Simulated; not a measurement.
# Fe4C4O12, PBE: a self-consistent calculation at fixed positions

Program: an electronic-structure code (development build), plane waves with its own PAW datasets. The cell matches entry 9015534 of the Crystallography Open Database, at 1.011 times its volume per atom.

## Input

Lengths are in Å, energies in eV and positions fractional. Keys for the starting density, mixing and convergence are left out.

```yaml
crystal:
  lattice:
    - [2.35590534, -1.3601815, 10.32569119]
    - [-2.35590534, 1.3601815, 5.16284559]
    - [2.35590534, 4.08054449, 0.0]
  atoms:
    - { symbol: Fe, position: [0.0, 0.0, 0.0], spin: 4.53 }
    - { symbol: Fe, position: [0.5, 0.0, 0.5], spin: -4.53 }
    - { symbol: Fe, position: [0.0, 0.5, 0.5], spin: 4.53 }
    - { symbol: Fe, position: [0.5, 0.5, 0.0], spin: -4.53 }
    - { symbol: C, position: [0.25, 0.25, 0.0], spin: 0.6 }
    - { symbol: C, position: [0.75, 0.25, 0.5], spin: 0.6 }
    - { symbol: C, position: [0.25, 0.75, 0.5], spin: 0.6 }
    - { symbol: C, position: [0.75, 0.75, 0.0], spin: 0.6 }
    - { symbol: O, position: [0.38725, 0.9755, 0.13725], spin: 0.6 }
    - { symbol: O, position: [0.88725, 0.9755, 0.63725], spin: 0.6 }
    - { symbol: O, position: [0.11275, 0.5245, 0.13725], spin: 0.6 }
    - { symbol: O, position: [0.61275, 0.5245, 0.63725], spin: 0.6 }
    - { symbol: O, position: [0.25, 0.25, 0.7255], spin: 0.6 }
    - { symbol: O, position: [0.75, 0.25, 0.2255], spin: 0.6 }
    - { symbol: O, position: [0.11275, 0.0245, 0.36275], spin: 0.6 }
    - { symbol: O, position: [0.61275, 0.0245, 0.86275], spin: 0.6 }
    - { symbol: O, position: [0.38725, 0.4755, 0.36275], spin: 0.6 }
    - { symbol: O, position: [0.88725, 0.4755, 0.86275], spin: 0.6 }
    - { symbol: O, position: [0.25, 0.75, 0.7745], spin: 0.6 }
    - { symbol: O, position: [0.75, 0.75, 0.2745], spin: 0.6 }
kpoints:
  mp_grid: { grid: [3, 5, 4], shift: [0.5, 0.0, 0.5] }
magnetization:
  spin_polarized: true
scf:
  occupations: { method: fermi_dirac }
  lower_state_search: "off"
hamiltonian:
  pseudopotentials: { kind: paw }
  xc: pbe
basis:
  ecutwfc: 420
```

## Result

- Free energy: -25728.8630 eV per cell, -1286.4432 eV per atom (its zero depends on the PAW datasets)
- Valence electrons: 152
- Spin: collinear
- Total spin moment of the cell: about 0.0 μB

Electrons near each atom are the smooth valence density's integral over a sphere (radii in Å: Fe 1.40, C 1.06, O 0.95). The spheres may overlap, only waves up to 11 Å⁻¹ are summed, and the values aren't ionic charges. The spin moments are the program's own, from other spheres that don't overlap.

| Atom | Electrons | Spin moment, μB |
|---|---|---|
| Fe 1 | 15.26 | 3.39 |
| Fe 2 | 15.26 | -3.39 |
| Fe 3 | 15.26 | 3.39 |
| Fe 4 | 15.26 | -3.39 |
| C 5 | 5.88 | 0.00 |
| C 6 | 5.88 | 0.00 |
| C 7 | 5.88 | 0.00 |
| C 8 | 5.88 | 0.00 |
| O 9 | 5.96 | -0.04 |
| O 10 | 5.96 | 0.04 |
| O 11 | 5.96 | 0.04 |
| O 12 | 5.96 | -0.04 |
| O 13 | 5.96 | 0.00 |
| O 14 | 5.96 | 0.00 |
| O 15 | 5.96 | 0.04 |
| O 16 | 5.96 | -0.04 |
| O 17 | 5.96 | -0.04 |
| O 18 | 5.96 | 0.04 |
| O 19 | 5.96 | 0.00 |
| O 20 | 5.96 | 0.00 |

Long-wave Fourier components of the smooth valence density, as its integral over the cell times exp(-iG·r), in electrons:

| h k l | d, Å | Re | Im |
|---|---|---|---|
| 1 0 1 | 3.946 | 0.03 | 0.00 |
| 1 0 -1 | 3.946 | -0.03 | 0.00 |
| 2 0 0 | 3.610 | 26.3 | 0.00 |
| 1 1 1 | 3.610 | 26.2 | 0.00 |
| 1 1 -1 | 3.610 | 26.2 | 0.00 |
| 2 2 0 | 2.809 | 62.7 | 0.00 |
| 3 1 1 | 2.809 | 62.8 | 0.00 |
| 3 1 -1 | 2.809 | 62.8 | 0.00 |
| 4 2 0 | 2.581 | -13.2 | 0.00 |
| 3 2 1 | 2.467 | 0.02 | 0.00 |
| 3 2 -1 | 2.467 | -0.02 | 0.00 |
| 1 -1 1 | 2.356 | 26.0 | 0.00 |
| 1 -1 -1 | 2.356 | 26.0 | 0.00 |
| 0 0 2 | 2.356 | 25.8 | 0.00 |

This state isn't known to be the ground state.
